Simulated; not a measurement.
# Pd2ScNb, PBE with spin-orbit coupling: a self-consistent calculation at fixed positions

Program: an electronic-structure code (development build), plane waves with its own PAW datasets. The cell is a known structure type with other elements put in, then strained and with its atoms displaced. It was generated, and needn't be a real material.

## Input

Lengths are in Å, energies in eV and positions fractional. Keys for the starting density, mixing and convergence are left out.

```yaml
crystal:
  lattice:
    - [-0.048585, 3.180721, 3.104646]
    - [3.14406, -0.053998, 3.110058]
    - [3.127324, 3.169398, -0.037262]
  atoms:
    - { symbol: Pd, position: [0.242131, 0.257916, 0.279519] }
    - { symbol: Pd, position: [0.648127, 0.734185, 0.845454] }
    - { symbol: Sc, position: [0.427757, 0.520457, 0.515288] }
    - { symbol: Nb, position: [0.035499, 0.013054, 0.994926] }
kpoints:
  mp_grid: { grid: [5, 5, 5], shift: [0.5, 0.0, 0.0] }
magnetization:
  noncollinear: true
  spin_orbit: true
scf:
  occupations: { method: cold, width: 0.0805 }
hamiltonian:
  pseudopotentials: { kind: paw_fr }
  xc: pbe
basis:
  ecutwfc: 420
```

## Result

- Free energy: -20638.9482 eV per cell, -5159.7371 eV per atom (its zero depends on the PAW datasets)
- Energy extrapolated to zero smearing: -20638.9488 eV per cell
- Valence electrons: 60
- k-points at the start of the run: 63
- Spin: spinor wavefunctions, with every site's spin moment under 0.01 μB

Electrons near each atom are the smooth valence density's integral over a sphere (radii in Å: Pd 1.40, Sc 1.40, Nb 1.40). The spheres may overlap, only waves up to 11 Å⁻¹ are summed, and the values aren't ionic charges.

| Atom | Electrons |
|---|---|
| Pd 1 | 17.65 |
| Pd 2 | 17.77 |
| Sc 3 | 10.01 |
| Nb 4 | 11.64 |

Long-wave Fourier components of the smooth valence density, as its integral over the cell times exp(-iG·r), in electrons:

| h k l | d, Å | Re | Im |
|---|---|---|---|
| 0 1 0 | 3.680 | -1.13 | 0.21 |
| 1 0 0 | 3.672 | -5.94 | -7.74 |
| 0 0 1 | 3.655 | 5.91 | -1.12 |
| 1 1 1 | 3.598 | 4.97 | -3.95 |
| 1 0 1 | 3.201 | -10.9 | 2.15 |
| 0 1 1 | 3.159 | -8.76 | 6.84 |
| 1 1 0 | 3.126 | -7.93 | -8.17 |
| 1 -1 0 | 2.272 | 24.8 | 7.38 |
| 0 1 -1 | 2.252 | 24.4 | 6.08 |
| 1 0 -1 | 2.234 | 19.4 | 11.4 |
| 1 1 2 | 2.226 | 24.6 | -7.37 |
| 2 1 1 | 2.221 | 22.0 | 5.65 |
| 1 2 1 | 2.211 | 25.2 | -1.06 |
| 1 -1 1 | 1.940 | -0.23 | -2.18 |

This state isn't known to be the ground state.
